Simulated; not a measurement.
# YCl6LiCs2, PBE: a self-consistent calculation at fixed positions

Program: an electronic-structure code (development build), plane waves with its own PAW datasets. The cell matches entry 4344486 of the Crystallography Open Database, at 1.039 times its volume per atom.

## Input

Lengths are in Å, energies in eV and positions fractional. Keys for the starting density, mixing and convergence are left out.

```yaml
crystal:
  lattice:
    - [0.0, 5.309541, 5.309541]
    - [5.309541, 0.0, 5.309541]
    - [5.309541, 5.309541, 0.0]
  atoms:
    - { symbol: "Y", position: [0.0, 0.0, 0.0] }
    - { symbol: Cl, position: [0.74954, 0.25046, 0.25046] }
    - { symbol: Cl, position: [0.25046, 0.74954, 0.25046] }
    - { symbol: Cl, position: [0.25046, 0.74954, 0.74954] }
    - { symbol: Cl, position: [0.74954, 0.25046, 0.74954] }
    - { symbol: Cl, position: [0.25046, 0.25046, 0.74954] }
    - { symbol: Cl, position: [0.74954, 0.74954, 0.25046] }
    - { symbol: Li, position: [0.5, 0.5, 0.5] }
    - { symbol: Cs, position: [0.25, 0.25, 0.25] }
    - { symbol: Cs, position: [0.75, 0.75, 0.75] }
kpoints:
  mp_grid: { grid: [3, 3, 3], shift: [0.0, 0.0, 0.0] }
magnetization:
  spin_polarized: false
scf:
  occupations: { method: fermi_dirac }
  lower_state_search: "off"
hamiltonian:
  pseudopotentials: { kind: paw }
  xc: pbe
basis:
  ecutwfc: 420
```

## Result

- Free energy: -21893.3759 eV per cell, -2189.3376 eV per atom (its zero depends on the PAW datasets)
- Energy extrapolated to zero smearing: -21893.3759 eV per cell
- Valence electrons: 74
- k-points at the start of the run: 4
- Spin: not polarised

Electrons near each atom are the smooth valence density's integral over a sphere (radii in Å: Y 1.40, Cl 1.28, Li 1.40, Cs 1.40). The spheres may overlap, only waves up to 11 Å⁻¹ are summed, and the values aren't ionic charges.

| Atom | Electrons |
|---|---|
| Y 1 | 8.79 |
| Cl 2 | 6.24 |
| Cl 3 | 6.24 |
| Cl 4 | 6.24 |
| Cl 5 | 6.24 |
| Cl 6 | 6.24 |
| Cl 7 | 6.24 |
| Li 8 | 2.46 |
| Cs 9 | 6.68 |
| Cs 10 | 6.68 |

Long-wave Fourier components of the smooth valence density, as its integral over the cell times exp(-iG·r), in electrons:

| h k l | d, Å | Re | Im |
|---|---|---|---|
| 0 0 1 | 6.131 | 6.13 | 0.00 |
| 0 1 0 | 6.131 | 6.13 | 0.00 |
| 1 0 0 | 6.131 | 6.13 | 0.00 |
| 1 1 1 | 6.131 | 6.13 | 0.00 |
| 0 1 1 | 5.309 | 9.72 | 0.00 |
| 1 0 1 | 5.309 | 9.72 | 0.00 |
| 1 1 0 | 5.309 | 9.72 | 0.00 |
| 0 1 -1 | 3.754 | 7.82 | 0.00 |
| 1 0 -1 | 3.754 | 7.82 | 0.00 |
| 1 1 2 | 3.754 | 7.82 | 0.00 |
| 1 2 1 | 3.754 | 7.82 | 0.00 |
| 1 -1 0 | 3.754 | 7.82 | 0.00 |
| 2 1 1 | 3.754 | 7.82 | 0.00 |
| 0 1 2 | 3.202 | 3.74 | 0.00 |

This state isn't known to be the ground state.
